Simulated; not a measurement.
# NaBr, r2SCAN: a self-consistent calculation at fixed positions

Program: an electronic-structure code (development build), plane waves with its own PAW datasets. The system is an isolated atom, molecule or cluster in a periodic box.

## Input

Lengths are in Å, energies in eV and positions fractional. Keys for the starting density, mixing and convergence are left out.

```yaml
crystal:
  lattice:
    - [11.00639, 0.0, 0.0]
    - [0.0, 13.332296, 0.0]
    - [0.0, 0.0, 12.142944]
  atoms:
    - { symbol: Na, position: [0.492346277, 0.587215809, 0.463729064], spin: 1.0 }
    - { symbol: Br, position: [0.507653723, 0.412784191, 0.536270936], spin: 1.0 }
kpoints:
  mp_grid: { grid: [1, 1, 1], shift: [0.0, 0.0, 0.0] }
magnetization:
  spin_polarized: true
scf:
  occupations: { method: gaussian, width: 0.0698 }
hamiltonian:
  pseudopotentials: { kind: paw }
  xc: r2scan
basis:
  ecutwfc: 500
```

## Result

- Free energy: -4282.9249 eV per cell, -2141.4624 eV per atom (its zero depends on the PAW datasets)
- Energy extrapolated to zero smearing: -4282.9249 eV per cell
- Valence electrons: 16
- k-points at the start of the run: 1
- Spin: collinear, with every site's spin moment under 0.01 μB

Electrons near each atom are the smooth valence density's integral over a sphere (radii in Å: Na 1.40, Br 1.40). The spheres may overlap, only waves up to 11 Å⁻¹ are summed, and the values aren't ionic charges.

| Atom | Electrons |
|---|---|
| Na 1 | 8.22 |
| Br 2 | 6.09 |

Long-wave Fourier components of the smooth valence density, as its integral over the cell times exp(-iG·r), in electrons:

| h k l | d, Å | Re | Im |
|---|---|---|---|
| 0 1 0 | 13.332 | -13.3 | 0.41 |
| 0 0 1 | 12.143 | -15.0 | -0.19 |
| 1 0 0 | 11.006 | -15.3 | -0.04 |
| 0 1 1 | 8.977 | 14.2 | -0.36 |
| 0 1 -1 | 8.977 | 10.8 | -0.78 |
| 1 1 0 | 8.488 | 13.1 | -0.58 |
| 1 -1 0 | 8.488 | 12.3 | 0.67 |
| 1 0 1 | 8.155 | 14.2 | 0.34 |
| 1 0 -1 | 8.155 | 14.5 | -0.23 |
| 1 1 1 | 6.957 | -13.8 | 0.41 |
| 1 1 -1 | 6.957 | -10.8 | 1.00 |
| 1 -1 1 | 6.957 | -9.85 | -1.09 |
| 1 -1 -1 | 6.957 | -13.4 | -0.55 |
| 0 2 0 | 6.666 | 6.70 | -1.38 |

This state isn't known to be the ground state.
